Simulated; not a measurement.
# Sb2Te2I, a composed functional: a self-consistent calculation at fixed positions

Program: an electronic-structure code (development build), plane waves with its own PAW datasets. The cell is a crystal's, with a point defect. It was generated, and needn't be a real material.

## Input

Lengths are in Å, energies in eV and positions fractional. Keys for the starting density, mixing and convergence are left out.

```yaml
crystal:
  lattice:
    - [7.505679, -0.043341, 0.014885]
    - [0.379222, 6.054858, 4.062459]
    - [-1.154604, -1.022333, 4.055812]
  atoms:
    - { symbol: Sb, position: [0.76168, 0.509906, 0.630006] }
    - { symbol: Sb, position: [0.242907, 0.478784, 0.382658] }
    - { symbol: Te, position: [0.101039, 0.251844, 0.926236] }
    - { symbol: Te, position: [0.918323, 0.754644, 0.082878] }
    - { symbol: I, position: [0.62095, 0.198708, 0.19923] }
kpoints:
  mp_grid: { grid: [3, 3, 5], shift: [0.5, 0.5, 0.0] }
magnetization:
  spin_polarized: false
scf:
  occupations: { method: fermi_dirac }
  lower_state_search: "off"
hamiltonian:
  pseudopotentials: { kind: paw }
  xc: { exchange: rpbe, correlation: pbe }
basis:
  ecutwfc: 420
```

## Result

- Free energy: -34486.2301 eV per cell, -6897.2460 eV per atom (its zero depends on the PAW datasets)
- Energy extrapolated to zero smearing: -34486.1839 eV per cell
- Valence electrons: 79
- k-points at the start of the run: 23
- Spin: not polarised

Electrons near each atom are the smooth valence density's integral over a sphere (radii in Å: Sb 1.40, Te 1.40, I 1.40). The spheres may overlap, only waves up to 11 Å⁻¹ are summed, and the values aren't ionic charges.

| Atom | Electrons |
|---|---|
| Sb 1 | 12.88 |
| Sb 2 | 12.95 |
| Te 3 | 14.04 |
| Te 4 | 14.05 |
| I 5 | 15.05 |

Long-wave Fourier components of the smooth valence density, as its integral over the cell times exp(-iG·r), in electrons:

| h k l | d, Å | Re | Im |
|---|---|---|---|
| 1 0 0 | 7.169 | 14.4 | 9.12 |
| 0 1 0 | 6.870 | -21.2 | -15.4 |
| 1 1 0 | 5.353 | -11.9 | 14.0 |
| 1 -1 0 | 4.642 | 2.73 | -6.91 |
| 0 1 1 | 4.059 | 15.0 | -8.07 |
| 1 0 -1 | 3.982 | 14.2 | -5.83 |
| 0 0 1 | 3.943 | 8.79 | -11.7 |
| 1 -1 -1 | 3.916 | 6.63 | -12.2 |
| 2 0 0 | 3.584 | -10.5 | -12.1 |
| 0 2 0 | 3.435 | -10.7 | -4.52 |
| 2 1 0 | 3.380 | -10.1 | -1.24 |
| 1 2 0 | 3.284 | -1.39 | 0.72 |
| 1 1 1 | 3.242 | 24.3 | -1.41 |
| 0 2 1 | 3.170 | -36.2 | 6.92 |

This state isn't known to be the ground state.
